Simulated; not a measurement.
# BiRbF6, r2SCAN: a self-consistent calculation at fixed positions

Program: an electronic-structure code (development build), plane waves with its own PAW datasets. The cell is a slab in vacuum. It was generated, and needn't be a real material.

## Input

Lengths are in Å, energies in eV and positions fractional. Keys for the starting density, mixing and convergence are left out.

```yaml
crystal:
  lattice:
    - [5.107274, 0.0, 0.0]
    - [-0.436365, -5.247001, 0.0]
    - [0.0, 0.0, 17.406719]
  atoms:
    - { symbol: Bi, position: [0.007681, 0.002476, 0.042486] }
    - { symbol: Rb, position: [0.409843, 0.41283, 0.198783] }
    - { symbol: F, position: [0.581729, 0.944841, 0.270343] }
    - { symbol: F, position: [0.038971, 0.690081, 0.246644] }
    - { symbol: F, position: [0.739463, 0.666096, 0.080613] }
    - { symbol: F, position: [0.224577, 0.844568, 0.107324] }
    - { symbol: F, position: [0.844119, 0.149301, 0.127616] }
    - { symbol: F, position: [0.209946, 0.28554, 0.00812] }
kpoints:
  mp_grid: { grid: [4, 4, 1], shift: [0.5, 0.5, 0.0] }
magnetization:
  spin_polarized: false
scf:
  occupations: { method: fermi_dirac, width: 0.0806 }
  lower_state_search: "off"
hamiltonian:
  pseudopotentials: { kind: paw }
  xc: r2scan
basis:
  ecutwfc: 500
```

## Result

- Free energy: -20541.7266 eV per cell, -2567.7158 eV per atom (its zero depends on the PAW datasets)
- Energy extrapolated to zero smearing: -20541.5733 eV per cell
- Valence electrons: 66
- k-points at the start of the run: 8
- Spin: not polarised

Electrons near each atom are the smooth valence density's integral over a sphere (radii in Å: Bi 1.40, Rb 1.40, F 0.96). The spheres may overlap, only waves up to 11 Å⁻¹ are summed, and the values aren't ionic charges.

| Atom | Electrons |
|---|---|
| Bi 1 | 13.63 |
| Rb 2 | 7.44 |
| F 3 | 6.42 |
| F 4 | 6.44 |
| F 5 | 6.62 |
| F 6 | 6.82 |
| F 7 | 6.77 |
| F 8 | 6.80 |

Long-wave Fourier components of the smooth valence density, as its integral over the cell times exp(-iG·r), in electrons:

| h k l | d, Å | Re | Im |
|---|---|---|---|
| 0 0 1 | 17.407 | 39.3 | -39.2 |
| 0 0 2 | 8.703 | 3.38 | -30.2 |
| 0 0 3 | 5.802 | 3.74 | -9.99 |
| 0 1 0 | 5.247 | 12.2 | 4.23 |
| 1 0 0 | 5.090 | 12.3 | -3.10 |
| 0 1 1 | 5.024 | 16.4 | -6.95 |
| 0 1 -1 | 5.024 | 2.24 | 2.58 |
| 1 0 1 | 4.885 | 15.3 | -5.41 |
| 1 0 -1 | 4.885 | 13.3 | -2.18 |
| 0 1 2 | 4.494 | 9.12 | -12.4 |
| 0 1 -2 | 4.494 | 5.45 | -2.51 |
| 1 0 2 | 4.394 | 14.6 | -11.7 |
| 1 0 -2 | 4.394 | 12.7 | 4.60 |
| 0 0 4 | 4.352 | 9.82 | -15.2 |

This state isn't known to be the ground state.
